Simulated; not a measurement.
# Ag2La2Sb4, a composed functional: a self-consistent calculation at fixed positions

Program: an electronic-structure code (development build), plane waves with its own PAW datasets. The cell matches entry 1509437 of the Crystallography Open Database, at 1.028 times its volume per atom.

## Input

Lengths are in Å, energies in eV and positions fractional. Keys for the starting density, mixing and convergence are left out.

```yaml
crystal:
  lattice:
    - [4.398585, 0.0, 0.0]
    - [0.0, 4.398585, 0.0]
    - [0.0, 0.0, 10.884959]
  atoms:
    - { symbol: Ag, position: [0.75, 0.25, 0.0] }
    - { symbol: Ag, position: [0.25, 0.75, 0.0] }
    - { symbol: La, position: [0.25, 0.25, 0.7651] }
    - { symbol: La, position: [0.75, 0.75, 0.2349] }
    - { symbol: Sb, position: [0.25, 0.25, 0.322] }
    - { symbol: Sb, position: [0.75, 0.75, 0.678] }
    - { symbol: Sb, position: [0.75, 0.25, 0.5] }
    - { symbol: Sb, position: [0.25, 0.75, 0.5] }
kpoints:
  mp_grid: { grid: [4, 4, 2], shift: [0.5, 0.5, 0.0] }
magnetization:
  spin_polarized: false
scf:
  occupations: { method: gaussian, width: 0.0442 }
  lower_state_search: "off"
hamiltonian:
  pseudopotentials: { kind: paw }
  xc: { exchange: slater, correlation: pbe }
basis:
  ecutwfc: 420
```

## Result

- Free energy: -51944.7422 eV per cell, -6493.0928 eV per atom (its zero depends on the PAW datasets)
- Energy extrapolated to zero smearing: -51944.7293 eV per cell
- Valence electrons: 120
- k-points at the start of the run: 6
- Spin: not polarised

Electrons near each atom are the smooth valence density's integral over a sphere (radii in Å: Ag 1.40, La 1.40, Sb 1.40). The spheres may overlap, only waves up to 11 Å⁻¹ are summed, and the values aren't ionic charges.

| Atom | Electrons |
|---|---|
| Ag 1 | 17.89 |
| Ag 2 | 17.89 |
| La 3 | 8.18 |
| La 4 | 8.18 |
| Sb 5 | 13.24 |
| Sb 6 | 13.24 |
| Sb 7 | 13.19 |
| Sb 8 | 13.19 |

Long-wave Fourier components of the smooth valence density, as its integral over the cell times exp(-iG·r), in electrons:

| h k l | d, Å | Re | Im |
|---|---|---|---|
| 0 0 1 | 10.885 | -2.37 | 0.00 |
| 0 0 2 | 5.442 | 27.4 | 0.00 |
| 0 1 1 | 4.078 | -7.77 | 0.00 |
| 0 1 -1 | 4.078 | 7.77 | 0.00 |
| 1 0 1 | 4.078 | -7.77 | 0.00 |
| 1 0 -1 | 4.078 | 7.77 | 0.00 |
| 0 0 3 | 3.628 | 25.2 | 0.00 |
| 0 1 2 | 3.421 | 17.1 | 0.00 |
| 0 1 -2 | 3.421 | -17.1 | 0.00 |
| 1 0 2 | 3.421 | 17.1 | 0.00 |
| 1 0 -2 | 3.421 | -17.1 | 0.00 |
| 1 1 0 | 3.110 | 17.5 | 0.00 |
| 1 -1 0 | 3.110 | -17.5 | 0.00 |
| 1 1 1 | 2.991 | 14.4 | 0.00 |

This state isn't known to be the ground state.
